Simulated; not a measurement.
# Tl4N6C2, PBE: a self-consistent calculation at fixed positions

Program: an electronic-structure code (development build), plane waves with its own PAW datasets. The cell is a known structure type with other elements put in, at an estimated volume. It was generated, and needn't be a real material.

## Input

Lengths are in Å, energies in eV and positions fractional. Keys for the starting density, mixing and convergence are left out.

```yaml
crystal:
  lattice:
    - [0.0, 5.192625, 0.0]
    - [6.059744, -2.596313, 0.0]
    - [-2.205222, 2.596313, -6.149399]
  atoms:
    - { symbol: Tl, position: [0.065, 0.824, 0.694] }
    - { symbol: Tl, position: [0.935, 0.176, 0.306] }
    - { symbol: Tl, position: [0.365, 0.4708, 0.7408] }
    - { symbol: Tl, position: [0.635, 0.5292, 0.2592] }
    - { symbol: "N", position: [0.38, 0.198, 0.998] }
    - { symbol: "N", position: [0.18, 0.802, 0.002] }
    - { symbol: "N", position: [0.62, 0.802, 0.002] }
    - { symbol: "N", position: [0.82, 0.198, 0.998] }
    - { symbol: "N", position: [0.66, 0.0, 0.68] }
    - { symbol: "N", position: [0.34, 0.0, 0.32] }
    - { symbol: C, position: [0.62, 0.135, 0.895] }
    - { symbol: C, position: [0.38, 0.865, 0.105] }
kpoints:
  mp_grid: { grid: [4, 3, 3], shift: [0.5, 0.5, 0.5] }
magnetization:
  spin_polarized: false
scf:
  occupations: { method: fermi_dirac }
  lower_state_search: "off"
hamiltonian:
  pseudopotentials: { kind: paw }
  xc: pbe
basis:
  ecutwfc: 420
```

## Result

- Free energy: -48569.8657 eV per cell, -4047.4888 eV per atom (its zero depends on the PAW datasets)
- Energy extrapolated to zero smearing: -48569.6943 eV per cell
- Valence electrons: 90
- k-points at the start of the run: 18
- Spin: not polarised

Electrons near each atom are the smooth valence density's integral over a sphere (radii in Å: Tl 1.40, N 1.02, C 1.06). The spheres may overlap, only waves up to 11 Å⁻¹ are summed, and the values aren't ionic charges.

| Atom | Electrons |
|---|---|
| Tl 1 | 11.16 |
| Tl 2 | 11.16 |
| Tl 3 | 11.21 |
| Tl 4 | 11.21 |
| N 5 | 5.03 |
| N 6 | 5.03 |
| N 7 | 5.03 |
| N 8 | 5.03 |
| N 9 | 4.86 |
| N 10 | 4.86 |
| C 11 | 5.48 |
| C 12 | 5.48 |

Long-wave Fourier components of the smooth valence density, as its integral over the cell times exp(-iG·r), in electrons:

| h k l | d, Å | Re | Im |
|---|---|---|---|
| 0 0 1 | 6.149 | 10.8 | 0.00 |
| 0 1 0 | 5.704 | 7.94 | 0.00 |
| 0 1 -1 | 5.135 | 13.4 | 0.00 |
| 1 -1 1 | 4.634 | -6.54 | 0.00 |
| 1 0 0 | 4.634 | -6.55 | 0.00 |
| 1 0 1 | 4.218 | 2.91 | 0.00 |
| 1 -1 0 | 4.218 | 2.91 | 0.00 |
| 0 1 1 | 3.617 | -5.64 | 0.00 |
| 1 -1 2 | 3.336 | -17.0 | 0.00 |
| 1 0 -1 | 3.336 | -17.0 | 0.00 |
| 0 1 -2 | 3.194 | -1.73 | 0.00 |
| 1 -2 1 | 3.188 | 15.8 | 0.00 |
| 1 1 0 | 3.188 | 15.8 | 0.00 |
| 0 0 2 | 3.075 | -14.0 | 0.00 |

This state isn't known to be the ground state.
